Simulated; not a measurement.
# LuPb2, PBE0: a self-consistent calculation at fixed positions

Program: an electronic-structure code (development build), plane waves with its own PAW datasets. The cell is a known structure type with other elements put in, at an estimated volume. It was generated, and needn't be a real material.

## Input

Lengths are in Å, energies in eV and positions fractional. Keys for the starting density, mixing and convergence are left out.

```yaml
crystal:
  lattice:
    - [0.0, 3.411262, 3.411262]
    - [3.411262, 0.0, 3.411262]
    - [3.411262, 3.411262, 0.0]
  atoms:
    - { symbol: Lu, position: [0.0, 0.0, 0.0] }
    - { symbol: Pb, position: [0.25, 0.25, 0.25] }
    - { symbol: Pb, position: [0.75, 0.75, 0.75] }
kpoints:
  mp_grid: { grid: [3, 3, 3], shift: [0, 0, 0] }
magnetization:
  spin_polarized: false
scf:
  occupations: { method: fermi_dirac, width: 0.0277 }
hamiltonian:
  pseudopotentials: { kind: paw }
  xc: pbe0
basis:
  ecutwfc: 420
```

## Result

The hybrid ran on the mesh above. Its free energy and density were then corrected to a 5×5×5 mesh, by adding the change that a PBE run showed between the two meshes.

- Free energy: -38543.3393 eV per cell, -12847.7798 eV per atom (its zero depends on the PAW datasets)
- Valence electrons: 53
- k-points at the start of the run: 4
- Spin: not polarised

Electrons near each atom are the smooth valence density's integral over a sphere (radii in Å: Lu 1.40, Pb 1.40). The spheres may overlap, only waves up to 11 Å⁻¹ are summed, and the values aren't ionic charges.

| Atom | Electrons |
|---|---|
| Lu 1 | 23.09 |
| Pb 2 | 12.22 |
| Pb 3 | 12.22 |

Long-wave Fourier components of the smooth valence density, as its integral over the cell times exp(-iG·r), in electrons:

| h k l | d, Å | Re | Im |
|---|---|---|---|
| 0 0 1 | 3.939 | 19.6 | 0.00 |
| 0 1 0 | 3.939 | 19.6 | 0.00 |
| 1 0 0 | 3.939 | 19.6 | 0.00 |
| 1 1 1 | 3.939 | 19.6 | 0.00 |
| 0 1 1 | 3.411 | 1.43 | 0.00 |
| 1 0 1 | 3.411 | 1.43 | 0.00 |
| 1 1 0 | 3.411 | 1.43 | 0.00 |
| 0 1 -1 | 2.412 | 26.3 | 0.00 |
| 1 0 -1 | 2.412 | 26.3 | 0.00 |
| 1 1 2 | 2.412 | 26.3 | 0.00 |
| 1 2 1 | 2.412 | 26.3 | 0.00 |
| 1 -1 0 | 2.412 | 26.3 | 0.00 |
| 2 1 1 | 2.412 | 26.3 | 0.00 |
| 0 1 2 | 2.057 | 12.9 | 0.00 |

This state isn't known to be the ground state.
